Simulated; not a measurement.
# W2Al2Si2O8, PBE: a self-consistent calculation at fixed positions

Program: an electronic-structure code (development build), plane waves with its own PAW datasets. The cell is a known structure type with other elements put in, then strained and with its atoms displaced. It was generated, and needn't be a real material.

## Input

Lengths are in Å, energies in eV and positions fractional. Keys for the starting density, mixing and convergence are left out.

```yaml
crystal:
  lattice:
    - [4.754779, -0.005361, 0.057579]
    - [-2.382032, 4.124496, -0.0637]
    - [0.096983, -0.067898, 8.153271]
  atoms:
    - { symbol: W, position: [0.991149, 0.003627, 0.245138] }
    - { symbol: W, position: [0.998599, 0.997232, 0.741999] }
    - { symbol: Al, position: [0.339752, 0.669307, 0.052695] }
    - { symbol: Al, position: [0.689527, 0.355444, 0.532857] }
    - { symbol: Si, position: [0.325456, 0.672926, 0.434923] }
    - { symbol: Si, position: [0.652854, 0.330627, 0.921479] }
    - { symbol: O, position: [0.35829, 0.973478, 0.491505] }
    - { symbol: O, position: [0.401052, 0.37753, 0.994069] }
    - { symbol: O, position: [0.023894, 0.38279, 0.47315] }
    - { symbol: O, position: [0.616943, 0.013728, 0.986546] }
    - { symbol: O, position: [0.597546, 0.60554, 0.481843] }
    - { symbol: O, position: [0.005611, 0.615659, 0.999766] }
    - { symbol: O, position: [0.314045, 0.643568, 0.258778] }
    - { symbol: O, position: [0.658142, 0.346106, 0.75067] }
kpoints:
  mp_grid: { grid: [5, 5, 3], shift: [0.0, 0.5, 0.0] }
magnetization:
  spin_polarized: false
scf:
  occupations: { method: fermi_dirac }
  lower_state_search: "off"
hamiltonian:
  pseudopotentials: { kind: paw }
  xc: pbe
basis:
  ecutwfc: 420
```

## Result

- Free energy: -27642.6035 eV per cell, -1974.4717 eV per atom (its zero depends on the PAW datasets)
- Energy extrapolated to zero smearing: -27642.3761 eV per cell
- Valence electrons: 90
- k-points at the start of the run: 38
- Spin: not polarised

Electrons near each atom are the smooth valence density's integral over a sphere (radii in Å: W 1.40, Al 1.40, Si 1.40, O 0.95). The spheres may overlap, only waves up to 11 Å⁻¹ are summed, and the values aren't ionic charges.

| Atom | Electrons |
|---|---|
| W 1 | 11.95 |
| W 2 | 11.96 |
| Al 3 | 6.82 |
| Al 4 | 6.13 |
| Si 5 | 10.94 |
| Si 6 | 9.95 |
| O 7 | 6.08 |
| O 8 | 6.13 |
| O 9 | 6.15 |
| O 10 | 6.04 |
| O 11 | 6.09 |
| O 12 | 5.97 |
| O 13 | 6.10 |
| O 14 | 6.08 |

Long-wave Fourier components of the smooth valence density, as its integral over the cell times exp(-iG·r), in electrons:

| h k l | d, Å | Re | Im |
|---|---|---|---|
| 0 0 1 | 8.151 | -0.59 | -1.27 |
| 1 -1 0 | 4.122 | 6.65 | 0.23 |
| 0 1 0 | 4.121 | 4.69 | -0.09 |
| 1 0 0 | 4.114 | 6.05 | -1.46 |
| 0 0 2 | 4.075 | 5.17 | 5.52 |
| 1 -1 1 | 3.722 | 10.9 | -2.20 |
| 0 1 -1 | 3.703 | -8.89 | -3.75 |
| 1 0 1 | 3.692 | -10.9 | 1.68 |
| 1 0 -1 | 3.655 | 9.27 | 4.50 |
| 0 1 1 | 3.653 | 9.59 | -1.12 |
| 1 -1 -1 | 3.635 | -12.4 | -3.42 |
| 1 -1 2 | 2.941 | -17.0 | -3.04 |
| 0 1 -2 | 2.922 | -14.7 | 3.25 |
| 1 0 2 | 2.913 | -15.4 | -3.98 |

This state isn't known to be the ground state.
